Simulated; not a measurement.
# PbGa4O8, r2SCAN: a self-consistent calculation at fixed positions

Program: an electronic-structure code (development build), plane waves with its own PAW datasets. The cell is a known structure type with other elements put in, at an estimated volume. It was generated, and needn't be a real material.

## Input

Lengths are in Å, energies in eV and positions fractional. Keys for the starting density, mixing and convergence are left out.

```yaml
crystal:
  lattice:
    - [0.0, 3.118361, 0.0]
    - [6.314032, -1.55918, 0.0]
    - [-0.702311, 1.55918, -7.996535]
  atoms:
    - { symbol: Pb, position: [0.0, 0.0, 0.0] }
    - { symbol: Ga, position: [0.7576, 0.1556, 0.6404] }
    - { symbol: Ga, position: [0.2424, 0.8444, 0.3596] }
    - { symbol: Ga, position: [0.4621, 0.6433, 0.7191] }
    - { symbol: Ga, position: [0.5379, 0.3567, 0.2809] }
    - { symbol: O, position: [0.1627, 0.1071, 0.7817] }
    - { symbol: O, position: [0.8373, 0.8929, 0.2183] }
    - { symbol: O, position: [0.6446, 0.8274, 0.5382] }
    - { symbol: O, position: [0.3554, 0.1726, 0.4618] }
    - { symbol: O, position: [0.4403, 0.8068, 0.9262] }
    - { symbol: O, position: [0.5597, 0.1932, 0.0738] }
    - { symbol: O, position: [0.8912, 0.476, 0.6936] }
    - { symbol: O, position: [0.1088, 0.524, 0.3064] }
kpoints:
  mp_grid: { grid: [6, 3, 3], shift: [0.5, 0.5, 0.5] }
magnetization:
  spin_polarized: false
scf:
  occupations: { method: fermi_dirac }
  lower_state_search: "off"
hamiltonian:
  pseudopotentials: { kind: paw }
  xc: r2scan
basis:
  ecutwfc: 500
```

## Result

- Free energy: -31631.2586 eV per cell, -2433.1737 eV per atom (its zero depends on the PAW datasets)
- Energy extrapolated to zero smearing: -31631.2586 eV per cell
- Valence electrons: 114
- k-points at the start of the run: 27
- Spin: not polarised

Electrons near each atom are the smooth valence density's integral over a sphere (radii in Å: Pb 1.40, Ga 1.40, O 0.95). The spheres may overlap, only waves up to 11 Å⁻¹ are summed, and the values aren't ionic charges.

| Atom | Electrons |
|---|---|
| Pb 1 | 12.95 |
| Ga 2 | 12.41 |
| Ga 3 | 12.41 |
| Ga 4 | 12.88 |
| Ga 5 | 12.88 |
| O 6 | 5.84 |
| O 7 | 5.84 |
| O 8 | 5.73 |
| O 9 | 5.73 |
| O 10 | 5.85 |
| O 11 | 5.85 |
| O 12 | 5.76 |
| O 13 | 5.76 |

Long-wave Fourier components of the smooth valence density, as its integral over the cell times exp(-iG·r), in electrons:

| h k l | d, Å | Re | Im |
|---|---|---|---|
| 0 0 1 | 7.997 | -10.1 | 0.00 |
| 0 1 0 | 6.290 | 17.1 | 0.00 |
| 0 1 -1 | 5.168 | 10.9 | 0.00 |
| 0 1 1 | 4.746 | 7.74 | 0.00 |
| 0 0 2 | 3.998 | -15.3 | 0.00 |
| 0 1 -2 | 3.516 | 35.7 | 0.00 |
| 0 1 2 | 3.248 | 11.4 | 0.00 |
| 0 2 0 | 3.145 | -4.52 | 0.00 |
| 0 2 -1 | 3.018 | -23.0 | 0.00 |
| 1 -1 1 | 2.986 | -11.3 | 0.00 |
| 1 0 0 | 2.986 | -11.3 | 0.00 |
| 1 0 1 | 2.963 | -1.15 | 0.00 |
| 1 -1 0 | 2.963 | -1.15 | 0.00 |
| 0 2 1 | 2.843 | 39.0 | 0.00 |

This state isn't known to be the ground state.
